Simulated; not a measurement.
# Cr2Hg4O10, r2SCAN: a self-consistent calculation at fixed positions

Program: an electronic-structure code (development build), plane waves with its own PAW datasets. The cell is a known structure type with other elements put in, at an estimated volume. It was generated, and needn't be a real material.

## Input

Lengths are in Å, energies in eV and positions fractional. Keys for the starting density, mixing and convergence are left out.

```yaml
crystal:
  lattice:
    - [0.0, 5.584393, 0.0]
    - [6.887385, -2.792196, 0.0]
    - [2.9919, 0.0, -6.349473]
  atoms:
    - { symbol: Cr, position: [0.1715, 0.343, 0.347] }
    - { symbol: Cr, position: [0.8285, 0.657, 0.653] }
    - { symbol: Hg, position: [0.5235, 0.047, 0.734] }
    - { symbol: Hg, position: [0.4765, 0.953, 0.266] }
    - { symbol: O, position: [0.4026, 0.3304, 0.2191] }
    - { symbol: O, position: [0.0722, 0.6696, 0.7809] }
    - { symbol: O, position: [0.5974, 0.6696, 0.7809] }
    - { symbol: O, position: [0.9278, 0.3304, 0.2191] }
    - { symbol: O, position: [0.2838, 0.5676, 0.3703] }
    - { symbol: O, position: [0.7162, 0.4324, 0.6297] }
    - { symbol: O, position: [0.25, 0.0, 0.0] }
    - { symbol: O, position: [0.75, 0.0, 0.0] }
    - { symbol: Hg, position: [0.1435, 0.287, 0.8925] }
    - { symbol: Hg, position: [0.8565, 0.713, 0.1075] }
    - { symbol: O, position: [0.0718, 0.1436, 0.5793] }
    - { symbol: O, position: [0.9282, 0.8564, 0.4207] }
kpoints:
  mp_grid: { grid: [4, 3, 3], shift: [0.5, 0.5, 0.0] }
magnetization:
  spin_polarized: false
scf:
  occupations: { method: fermi_dirac }
  lower_state_search: "off"
hamiltonian:
  pseudopotentials: { kind: paw }
  xc: r2scan
basis:
  ecutwfc: 500
```

## Result

- Free energy: -67750.4595 eV per cell, -4234.4037 eV per atom (its zero depends on the PAW datasets)
- Energy extrapolated to zero smearing: -67750.4443 eV per cell
- Valence electrons: 168
- k-points at the start of the run: 18
- Spin: not polarised

Electrons near each atom are the smooth valence density's integral over a sphere (radii in Å: Cr 1.40, Hg 1.40, O 0.95). The spheres may overlap, only waves up to 11 Å⁻¹ are summed, and the values aren't ionic charges.

| Atom | Electrons |
|---|---|
| Cr 1 | 17.21 |
| Cr 2 | 17.21 |
| Hg 3 | 18.32 |
| Hg 4 | 18.32 |
| O 5 | 5.70 |
| O 6 | 5.70 |
| O 7 | 5.70 |
| O 8 | 5.70 |
| O 9 | 5.72 |
| O 10 | 5.72 |
| O 11 | 5.54 |
| O 12 | 5.54 |
| Hg 13 | 18.27 |
| Hg 14 | 18.27 |
| O 15 | 5.70 |
| O 16 | 5.70 |

Long-wave Fourier components of the smooth valence density, as its integral over the cell times exp(-iG·r), in electrons:

| h k l | d, Å | Re | Im |
|---|---|---|---|
| 0 0 1 | 6.349 | 7.84 | 0.00 |
| 0 1 0 | 6.230 | 8.94 | 0.00 |
| 0 1 1 | 5.871 | 10.9 | 0.00 |
| 1 0 0 | 5.096 | 7.35 | 0.00 |
| 1 -1 0 | 5.096 | 7.35 | 0.00 |
| 1 0 1 | 4.363 | -6.45 | 0.00 |
| 1 -1 -1 | 4.363 | -6.45 | 0.00 |
| 0 1 -1 | 3.724 | 6.22 | 0.00 |
| 1 0 -1 | 3.674 | 16.1 | 0.00 |
| 1 -1 1 | 3.674 | 16.1 | 0.00 |
| 0 1 2 | 3.495 | 22.0 | 0.00 |
| 1 1 1 | 3.481 | -4.64 | 0.00 |
| 1 -2 -1 | 3.481 | -4.64 | 0.00 |
| 0 2 1 | 3.435 | 25.9 | 0.00 |

This state isn't known to be the ground state.
